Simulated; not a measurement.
# Ni2Cs2As2, PBE with spin-orbit coupling: a self-consistent calculation at fixed positions

Program: an electronic-structure code (development build), plane waves with its own PAW datasets. The cell is a known structure type with other elements put in, at an estimated volume. It was generated, and needn't be a real material.

## Input

Lengths are in Å, energies in eV and positions fractional. Keys for the starting density, mixing and convergence are left out.

```yaml
crystal:
  lattice:
    - [4.306219, 0.0, 0.0]
    - [0.0, 4.306219, 0.0]
    - [0.0, 0.0, 7.469345]
  atoms:
    - { symbol: Ni, position: [0.75, 0.25, 0.0] }
    - { symbol: Ni, position: [0.25, 0.75, 0.0] }
    - { symbol: Cs, position: [0.25, 0.25, 0.3604] }
    - { symbol: Cs, position: [0.75, 0.75, 0.6396] }
    - { symbol: As, position: [0.25, 0.25, 0.7508] }
    - { symbol: As, position: [0.75, 0.75, 0.2492] }
kpoints:
  mp_grid: { grid: [4, 4, 3], shift: [0.5, 0.5, 0.0] }
magnetization:
  noncollinear: true
  spin_orbit: true
scf:
  occupations: { method: fermi_dirac }
hamiltonian:
  pseudopotentials: { kind: paw_fr }
  xc: pbe
basis:
  ecutwfc: 420
```

## Result

- Free energy: -32738.9147 eV per cell, -5456.4858 eV per atom (its zero depends on the PAW datasets)
- Energy extrapolated to zero smearing: -32738.7780 eV per cell
- Valence electrons: 84
- k-points at the start of the run: 6
- Spin: spinor wavefunctions, with every site's spin moment under 0.01 μB

Electrons near each atom are the smooth valence density's integral over a sphere (radii in Å: Ni 1.38, Cs 1.40, As 1.40). The spheres may overlap, only waves up to 11 Å⁻¹ are summed, and the values aren't ionic charges.

| Atom | Electrons |
|---|---|
| Ni 1 | 17.07 |
| Ni 2 | 17.07 |
| Cs 3 | 6.81 |
| Cs 4 | 6.81 |
| As 5 | 13.94 |
| As 6 | 13.94 |

Long-wave Fourier components of the smooth valence density, as its integral over the cell times exp(-iG·r), in electrons:

| h k l | d, Å | Re | Im |
|---|---|---|---|
| 0 0 1 | 7.469 | 25.0 | 0.00 |
| 0 0 2 | 3.735 | 5.21 | 0.00 |
| 0 1 1 | 3.731 | 16.2 | 0.00 |
| 0 1 -1 | 3.731 | -16.2 | 0.00 |
| 1 0 1 | 3.731 | 16.2 | 0.00 |
| 1 0 -1 | 3.731 | -16.2 | 0.00 |
| 1 1 0 | 3.045 | 0.87 | 0.00 |
| 1 -1 0 | 3.045 | -0.87 | 0.00 |
| 0 1 2 | 2.821 | 5.20 | 0.00 |
| 0 1 -2 | 2.821 | -5.20 | 0.00 |
| 1 0 2 | 2.821 | 5.20 | 0.00 |
| 1 0 -2 | 2.821 | -5.20 | 0.00 |
| 1 1 1 | 2.820 | 29.6 | 0.00 |
| 1 1 -1 | 2.820 | 29.6 | 0.00 |

This state isn't known to be the ground state.
